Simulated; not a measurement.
# Rb2TiErF6, r2SCAN: a self-consistent calculation at fixed positions

Program: an electronic-structure code (development build), plane waves with its own PAW datasets. The cell is a known structure type with other elements put in, at an estimated volume. It was generated, and needn't be a real material.

## Input

Lengths are in Å, energies in eV and positions fractional. Keys for the starting density, mixing and convergence are left out.

```yaml
crystal:
  lattice:
    - [0.0, 4.38381003, 4.38381003]
    - [4.38381003, 0.0, 4.38381003]
    - [4.38381003, 4.38381003, 0.0]
  atoms:
    - { symbol: Rb, position: [0.25, 0.25, 0.25] }
    - { symbol: Rb, position: [0.75, 0.75, 0.75] }
    - { symbol: Ti, position: [0.0, 0.0, 0.0] }
    - { symbol: Er, position: [0.5, 0.5, 0.5] }
    - { symbol: F, position: [0.765, 0.235, 0.235] }
    - { symbol: F, position: [0.235, 0.765, 0.235] }
    - { symbol: F, position: [0.235, 0.765, 0.765] }
    - { symbol: F, position: [0.765, 0.235, 0.765] }
    - { symbol: F, position: [0.235, 0.235, 0.765] }
    - { symbol: F, position: [0.765, 0.765, 0.235] }
kpoints:
  mp_grid: { grid: [4, 4, 4], shift: [0.0, 0.0, 0.0] }
magnetization:
  spin_polarized: false
scf:
  occupations: { method: fermi_dirac, width: 0.0112 }
  lower_state_search: standard
hamiltonian:
  pseudopotentials: { kind: paw }
  xc: r2scan
basis:
  ecutwfc: 500
```

## Result

- Free energy: -26029.8971 eV per cell, -2602.9897 eV per atom (its zero depends on the PAW datasets)
- Energy extrapolated to zero smearing: -26029.8890 eV per cell
- Valence electrons: 94
- k-points at the start of the run: 36 (the crystal's symmetry wasn't imposed)
- Spin: not polarised

Electrons near each atom are the smooth valence density's integral over a sphere (radii in Å: Rb 1.40, Ti 1.40, Er 1.40, F 0.96). The spheres may overlap, only waves up to 11 Å⁻¹ are summed, and the values aren't ionic charges.

| Atom | Electrons |
|---|---|
| Rb 1 | 7.46 |
| Rb 2 | 7.46 |
| Ti 3 | 11.25 |
| Er 4 | 20.16 |
| F 5 | 6.75 |
| F 6 | 6.75 |
| F 7 | 6.75 |
| F 8 | 6.75 |
| F 9 | 6.75 |
| F 10 | 6.75 |

Long-wave Fourier components of the smooth valence density, as its integral over the cell times exp(-iG·r), in electrons:

| h k l | d, Å | Re | Im |
|---|---|---|---|
| 0 0 1 | 5.062 | -5.12 | 0.00 |
| 0 1 0 | 5.062 | -5.12 | 0.00 |
| 1 0 0 | 5.062 | -5.12 | 0.00 |
| 1 1 1 | 5.062 | -5.12 | 0.00 |
| 0 1 1 | 4.384 | 27.8 | 0.00 |
| 1 0 1 | 4.384 | 27.8 | 0.00 |
| 1 1 0 | 4.384 | 27.8 | 0.00 |
| 1 2 1 | 3.100 | 20.3 | 0.00 |
| 2 1 1 | 3.100 | 20.3 | 0.00 |
| 0 1 -1 | 3.100 | 20.3 | 0.00 |
| 1 0 -1 | 3.100 | 20.3 | 0.00 |
| 1 1 2 | 3.100 | 20.3 | 0.00 |
| 1 -1 0 | 3.100 | 20.3 | 0.00 |
| 0 1 2 | 2.643 | -7.85 | 0.00 |

This state isn't known to be the ground state.
